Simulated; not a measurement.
# Br6Au2Rb, PBE: a self-consistent calculation at fixed positions

Program: an electronic-structure code (development build), plane waves with its own PAW datasets. The cell is a crystal's, with a point defect. It was generated, and needn't be a real material.

## Input

Lengths are in Å, energies in eV and positions fractional. Keys for the starting density, mixing and convergence are left out.

```yaml
crystal:
  lattice:
    - [0.060657, 7.158579, -0.041444]
    - [3.110391, -3.584219, 5.420463]
    - [5.20541, 3.655571, -5.344283]
  atoms:
    - { symbol: Br, position: [0.277368, 0.17534, 0.608359] }
    - { symbol: Br, position: [0.704204, 0.787874, 0.385002] }
    - { symbol: Au, position: [0.000119, 0.002098, 0.998403] }
    - { symbol: Rb, position: [0.742789, 0.254647, 0.742646] }
    - { symbol: Au, position: [0.546309, 0.472427, 0.469813] }
    - { symbol: Br, position: [0.270322, 0.285406, 0.19288] }
    - { symbol: Br, position: [0.202773, 0.736285, 0.828104] }
    - { symbol: Br, position: [0.754343, 0.746153, 0.836675] }
    - { symbol: Br, position: [0.775948, 0.233728, 0.148064] }
kpoints:
  mp_grid: { grid: [3, 3, 3], shift: [0.5, 0.0, 0.0] }
magnetization:
  spin_polarized: false
scf:
  occupations: { method: cold, width: 0.1006 }
  lower_state_search: "off"
hamiltonian:
  pseudopotentials: { kind: paw }
  xc: pbe
total_charge: 2
basis:
  ecutwfc: 420
```

## Result

- Free energy: -46272.9478 eV per cell, -5141.4386 eV per atom (its zero depends on the PAW datasets)
- Energy extrapolated to zero smearing: -46272.9459 eV per cell
- Valence electrons: 87
- k-points at the start of the run: 14
- Spin: not polarised

Electrons near each atom are the smooth valence density's integral over a sphere (radii in Å: Br 1.40, Au 1.40, Rb 1.40). The spheres may overlap, only waves up to 11 Å⁻¹ are summed, and the values aren't ionic charges.

| Atom | Electrons |
|---|---|
| Br 1 | 5.95 |
| Br 2 | 6.06 |
| Au 3 | 17.90 |
| Rb 4 | 7.43 |
| Au 5 | 17.81 |
| Br 6 | 5.84 |
| Br 7 | 5.85 |
| Br 8 | 6.10 |
| Br 9 | 5.92 |

Long-wave Fourier components of the smooth valence density, as its integral over the cell times exp(-iG·r), in electrons:

| h k l | d, Å | Re | Im |
|---|---|---|---|
| 0 0 1 | 7.149 | 2.41 | 4.16 |
| 0 1 0 | 6.016 | 2.56 | -9.42 |
| 1 -1 1 | 5.989 | 0.31 | -2.56 |
| 1 0 0 | 5.924 | -0.18 | 11.6 |
| 1 0 1 | 5.427 | 33.7 | 1.64 |
| 0 1 -1 | 5.370 | 33.7 | -0.89 |
| 1 -1 0 | 5.349 | 32.3 | -7.46 |
| 0 1 1 | 4.092 | 21.3 | 5.85 |
| 1 -1 2 | 4.085 | 31.3 | 1.69 |
| 1 0 -1 | 4.010 | 30.0 | -6.69 |
| 1 -2 1 | 3.602 | 21.8 | -2.94 |
| 1 1 0 | 3.597 | 24.1 | -0.46 |
| 2 -1 1 | 3.579 | 23.0 | -5.70 |
| 0 0 2 | 3.574 | 14.3 | 5.06 |

This state isn't known to be the ground state.
